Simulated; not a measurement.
# Hg2Sm2Cs2Se6, PBE: a self-consistent calculation at fixed positions

Program: an electronic-structure code (development build), plane waves with its own PAW datasets. The cell is strained, with displaced atoms. It was generated, and needn't be a real material.

## Input

Lengths are in Å, energies in eV and positions fractional. Keys for the starting density, mixing and convergence are left out.

```yaml
crystal:
  lattice:
    - [4.343079, 0.032808, -0.013081]
    - [2.110927, -8.138876, 0.008352]
    - [0.033926, 0.020906, -11.560222]
  atoms:
    - { symbol: Hg, position: [0.467132, 0.078333, 0.724304] }
    - { symbol: Hg, position: [0.535328, 0.920195, 0.260732] }
    - { symbol: Sm, position: [0.002527, 0.017608, 0.994729] }
    - { symbol: Sm, position: [0.954695, 0.005089, 0.516636] }
    - { symbol: Cs, position: [0.751837, 0.536735, 0.761791] }
    - { symbol: Cs, position: [0.243804, 0.490512, 0.248489] }
    - { symbol: Se, position: [0.389261, 0.263233, 0.946433] }
    - { symbol: Se, position: [0.595306, 0.755065, 0.494414] }
    - { symbol: Se, position: [0.622168, 0.726278, 0.030943] }
    - { symbol: Se, position: [0.347804, 0.260788, 0.547963] }
    - { symbol: Se, position: [0.103316, 0.841626, 0.757922] }
    - { symbol: Se, position: [0.046079, 0.08013, 0.276735] }
kpoints:
  mp_grid: { grid: [4, 3, 2], shift: [0.0, 0.5, 0.5] }
magnetization:
  spin_polarized: false
scf:
  occupations: { method: fermi_dirac }
  lower_state_search: "off"
hamiltonian:
  pseudopotentials: { kind: paw }
  xc: pbe
basis:
  ecutwfc: 420
```

## Result

- Free energy: -88274.8311 eV per cell, -7356.2359 eV per atom (its zero depends on the PAW datasets)
- Energy extrapolated to zero smearing: -88273.9978 eV per cell
- Valence electrons: 186
- k-points at the start of the run: 12
- Spin: not polarised

Electrons near each atom are the smooth valence density's integral over a sphere (radii in Å: Hg 1.40, Sm 1.40, Cs 1.40, Se 1.40). The spheres may overlap, only waves up to 11 Å⁻¹ are summed, and the values aren't ionic charges.

| Atom | Electrons |
|---|---|
| Hg 1 | 18.55 |
| Hg 2 | 18.70 |
| Sm 3 | 13.54 |
| Sm 4 | 13.64 |
| Cs 5 | 6.70 |
| Cs 6 | 6.68 |
| Se 7 | 14.93 |
| Se 8 | 14.93 |
| Se 9 | 14.85 |
| Se 10 | 15.00 |
| Se 11 | 14.93 |
| Se 12 | 15.31 |

Long-wave Fourier components of the smooth valence density, as its integral over the cell times exp(-iG·r), in electrons:

| h k l | d, Å | Re | Im |
|---|---|---|---|
| 0 0 1 | 11.560 | -5.90 | 8.34 |
| 0 1 0 | 8.155 | 63.8 | 4.81 |
| 0 1 -1 | 6.675 | -17.1 | 4.41 |
| 0 1 1 | 6.652 | -0.46 | -1.69 |
| 0 0 2 | 5.780 | 2.44 | -1.68 |
| 0 1 -2 | 4.723 | -17.3 | -4.23 |
| 0 1 2 | 4.708 | -12.7 | -3.64 |
| 1 0 0 | 4.212 | -22.9 | -10.9 |
| 1 1 0 | 4.181 | -21.0 | -5.53 |
| 0 2 0 | 4.077 | -1.75 | -2.72 |
| 1 0 1 | 3.966 | 10.1 | -2.45 |
| 1 0 -1 | 3.949 | -7.01 | 5.00 |
| 1 1 1 | 3.938 | -15.5 | -0.22 |
| 1 1 -1 | 3.926 | 26.1 | -1.17 |

This state isn't known to be the ground state.
